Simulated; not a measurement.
# TlGe, PBE: a self-consistent calculation at fixed positions

Program: an electronic-structure code (development build), plane waves with its own PAW datasets. The cell is a known structure type with other elements put in, then strained and with its atoms displaced. It was generated, and needn't be a real material.

## Input

Lengths are in Å, energies in eV and positions fractional. Keys for the starting density, mixing and convergence are left out.

```yaml
crystal:
  lattice:
    - [3.608427, -0.011122, -0.017113]
    - [-0.011122, 3.5617, 0.025225]
    - [-0.017113, 0.025225, 3.532945]
  atoms:
    - { symbol: Tl, position: [0.98004, 0.955163, 0.000243] }
    - { symbol: Ge, position: [0.575747, 0.573576, 0.525328] }
kpoints:
  mp_grid: { grid: [5, 5, 5], shift: [0.0, 0.0, 0.5] }
magnetization:
  spin_polarized: false
scf:
  occupations: { method: fermi_dirac }
  lower_state_search: "off"
hamiltonian:
  pseudopotentials: { kind: paw }
  xc: pbe
basis:
  ecutwfc: 420
```

## Result

- Free energy: -15737.9647 eV per cell, -7868.9823 eV per atom (its zero depends on the PAW datasets)
- Energy extrapolated to zero smearing: -15737.9415 eV per cell
- Valence electrons: 27
- k-points at the start of the run: 63
- Spin: not polarised

Electrons near each atom are the smooth valence density's integral over a sphere (radii in Å: Tl 1.40, Ge 1.40). The spheres may overlap, only waves up to 11 Å⁻¹ are summed, and the values aren't ionic charges.

| Atom | Electrons |
|---|---|
| Tl 1 | 11.41 |
| Ge 2 | 12.74 |

Long-wave Fourier components of the smooth valence density, as its integral over the cell times exp(-iG·r), in electrons:

| h k l | d, Å | Re | Im |
|---|---|---|---|
| 1 0 0 | 3.608 | -1.26 | 5.85 |
| 0 1 0 | 3.561 | -1.61 | 6.93 |
| 0 0 1 | 3.533 | -2.31 | 1.66 |
| 1 -1 0 | 2.542 | 14.2 | -0.99 |
| 1 0 -1 | 2.536 | 13.8 | -1.98 |
| 1 1 0 | 2.527 | 10.2 | -4.73 |
| 0 1 1 | 2.526 | 12.4 | -3.48 |
| 1 0 1 | 2.512 | 12.4 | -4.41 |
| 0 1 -1 | 2.490 | 13.4 | -1.02 |
| 1 -1 -1 | 2.080 | -3.39 | -1.71 |
| 1 1 1 | 2.059 | 0.28 | 8.19 |
| 1 1 -1 | 2.052 | -1.64 | 6.79 |
| 1 -1 1 | 2.047 | -3.39 | 0.65 |
| 2 0 0 | 1.804 | 6.82 | -4.67 |

This state isn't known to be the ground state.
